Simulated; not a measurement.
# Pt3Ce3Mg3, a composed functional: a self-consistent calculation at fixed positions

Program: an electronic-structure code (development build), plane waves with its own PAW datasets. The cell matches entry 1534567 of the Crystallography Open Database, at 1.000 times its volume per atom.

## Input

Lengths are in Å, energies in eV and positions fractional. Keys for the starting density, mixing and convergence are left out.

```yaml
crystal:
  lattice:
    - [7.549585, 0.0, 0.0]
    - [-3.774792, 6.538137, 0.0]
    - [0.0, 0.0, 4.137863]
  atoms:
    - { symbol: Pt, position: [0.0, 0.0, 0.0] }
    - { symbol: Ce, position: [0.41444, 0.0, 0.0] }
    - { symbol: Ce, position: [0.58556, 0.58556, 0.0] }
    - { symbol: Ce, position: [0.0, 0.41444, 0.0] }
    - { symbol: Mg, position: [0.7612, 0.0, 0.5] }
    - { symbol: Mg, position: [0.2388, 0.2388, 0.5] }
    - { symbol: Mg, position: [0.0, 0.7612, 0.5] }
    - { symbol: Pt, position: [0.6667, 0.3333, 0.5] }
    - { symbol: Pt, position: [0.3333, 0.6667, 0.5] }
kpoints:
  mp_grid: { grid: [3, 3, 4], shift: [0.0, 0.0, 0.5] }
magnetization:
  spin_polarized: false
scf:
  occupations: { method: fermi_dirac }
  lower_state_search: standard
hamiltonian:
  pseudopotentials: { kind: paw }
  xc: { exchange: r2scan, correlation: pbe }
basis:
  ecutwfc: 500
```

## Result

- Free energy: -63157.5646 eV per cell, -7017.5072 eV per atom (its zero depends on the PAW datasets)
- Energy extrapolated to zero smearing: -63157.2776 eV per cell
- Valence electrons: 120
- k-points at the start of the run: 8
- Spin: not polarised

Electrons near each atom are the smooth valence density's integral over a sphere (radii in Å: Pt 1.40, Ce 1.40, Mg 1.40). The spheres may overlap, only waves up to 11 Å⁻¹ are summed, and the values aren't ionic charges.

| Atom | Electrons |
|---|---|
| Pt 1 | 17.08 |
| Ce 2 | 9.29 |
| Ce 3 | 9.29 |
| Ce 4 | 9.29 |
| Mg 5 | 9.06 |
| Mg 6 | 9.06 |
| Mg 7 | 9.06 |
| Pt 8 | 17.03 |
| Pt 9 | 17.03 |

Long-wave Fourier components of the smooth valence density, as its integral over the cell times exp(-iG·r), in electrons:

| h k l | d, Å | Re | Im |
|---|---|---|---|
| 0 1 0 | 6.538 | 3.55 | 0.00 |
| 1 0 0 | 6.538 | 3.55 | 0.00 |
| 1 -1 0 | 6.538 | 3.53 | 0.00 |
| 0 0 1 | 4.138 | -17.2 | 0.00 |
| 1 1 0 | 3.775 | 24.7 | 2.60 |
| 1 -2 0 | 3.775 | 24.7 | 2.60 |
| 2 -1 0 | 3.775 | 24.7 | -2.60 |
| 0 1 1 | 3.497 | 12.1 | 0.00 |
| 0 1 -1 | 3.497 | 12.1 | 0.00 |
| 1 0 1 | 3.497 | 12.1 | 0.00 |
| 1 0 -1 | 3.497 | 12.1 | 0.00 |
| 1 -1 1 | 3.497 | 12.2 | 0.00 |
| 1 -1 -1 | 3.497 | 12.2 | 0.00 |
| 0 2 0 | 3.269 | 2.90 | 0.00 |

This state isn't known to be the ground state.
